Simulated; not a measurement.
# Si2Zr2O8, PBEsol: a self-consistent calculation at fixed positions

Program: an electronic-structure code (development build), plane waves with its own PAW datasets. The cell matches entry 9002556 of the Crystallography Open Database, at 1.019 times its volume per atom.

## Input

Lengths are in Å, energies in eV and positions fractional. Keys for the starting density, mixing and convergence are left out.

```yaml
crystal:
  lattice:
    - [-3.32978692, 3.32978692, 3.01353893]
    - [3.32978692, -3.32978692, 3.01353893]
    - [3.32978692, 3.32978692, -3.01353893]
  atoms:
    - { symbol: Si, position: [0.375, 0.625, 0.75] }
    - { symbol: Si, position: [0.625, 0.375, 0.25] }
    - { symbol: Zr, position: [0.875, 0.125, 0.75] }
    - { symbol: Zr, position: [0.125, 0.875, 0.25] }
    - { symbol: O, position: [0.2613, 0.1955, 0.0658] }
    - { symbol: O, position: [0.1955, 0.6297, 0.9342] }
    - { symbol: O, position: [0.6297, 0.1955, 0.4342] }
    - { symbol: O, position: [0.1955, 0.2613, 0.5658] }
    - { symbol: O, position: [0.7387, 0.8045, 0.9342] }
    - { symbol: O, position: [0.8045, 0.7387, 0.4342] }
    - { symbol: O, position: [0.3703, 0.8045, 0.5658] }
    - { symbol: O, position: [0.8045, 0.3703, 0.0658] }
kpoints:
  mp_grid: { grid: [4, 4, 4], shift: [0.5, 0.5, 0.5] }
magnetization:
  spin_polarized: false
scf:
  occupations: { method: fermi_dirac }
  lower_state_search: "off"
hamiltonian:
  pseudopotentials: { kind: paw }
  xc: pbesol
basis:
  ecutwfc: 420
```

## Result

- Free energy: -14005.1713 eV per cell, -1167.0976 eV per atom (its zero depends on the PAW datasets)
- Energy extrapolated to zero smearing: -14005.1713 eV per cell
- Valence electrons: 80
- k-points at the start of the run: 11
- Spin: not polarised

Electrons near each atom are the smooth valence density's integral over a sphere (radii in Å: Si 1.40, Zr 1.40, O 0.95). The spheres may overlap, only waves up to 11 Å⁻¹ are summed, and the values aren't ionic charges.

| Atom | Electrons |
|---|---|
| Si 1 | 7.15 |
| Si 2 | 7.15 |
| Zr 3 | 10.11 |
| Zr 4 | 10.11 |
| O 5 | 5.85 |
| O 6 | 5.85 |
| O 7 | 5.85 |
| O 8 | 5.85 |
| O 9 | 5.85 |
| O 10 | 5.85 |
| O 11 | 5.85 |
| O 12 | 5.85 |

Long-wave Fourier components of the smooth valence density, as its integral over the cell times exp(-iG·r), in electrons:

| h k l | d, Å | Re | Im |
|---|---|---|---|
| 0 1 -1 | 4.469 | -7.80 | 0.00 |
| 0 1 0 | 4.469 | 7.80 | 0.00 |
| 1 0 0 | 4.469 | 7.80 | 0.00 |
| 1 0 -1 | 4.469 | 7.80 | 0.00 |
| 1 -1 1 | 3.330 | -21.4 | 0.00 |
| 1 -1 -1 | 3.330 | 21.4 | 0.00 |
| 0 1 1 | 2.670 | -3.83 | 0.00 |
| 0 1 -2 | 2.670 | 3.83 | 0.00 |
| 1 0 1 | 2.670 | 3.83 | 0.00 |
| 1 0 -2 | 2.670 | 3.83 | 0.00 |
| 1 -2 0 | 2.670 | 3.83 | 0.00 |
| 1 -2 1 | 2.670 | 3.83 | 0.00 |
| 2 -1 0 | 2.670 | 3.83 | 0.00 |
| 2 -1 -1 | 2.670 | -3.83 | 0.00 |

This state isn't known to be the ground state.
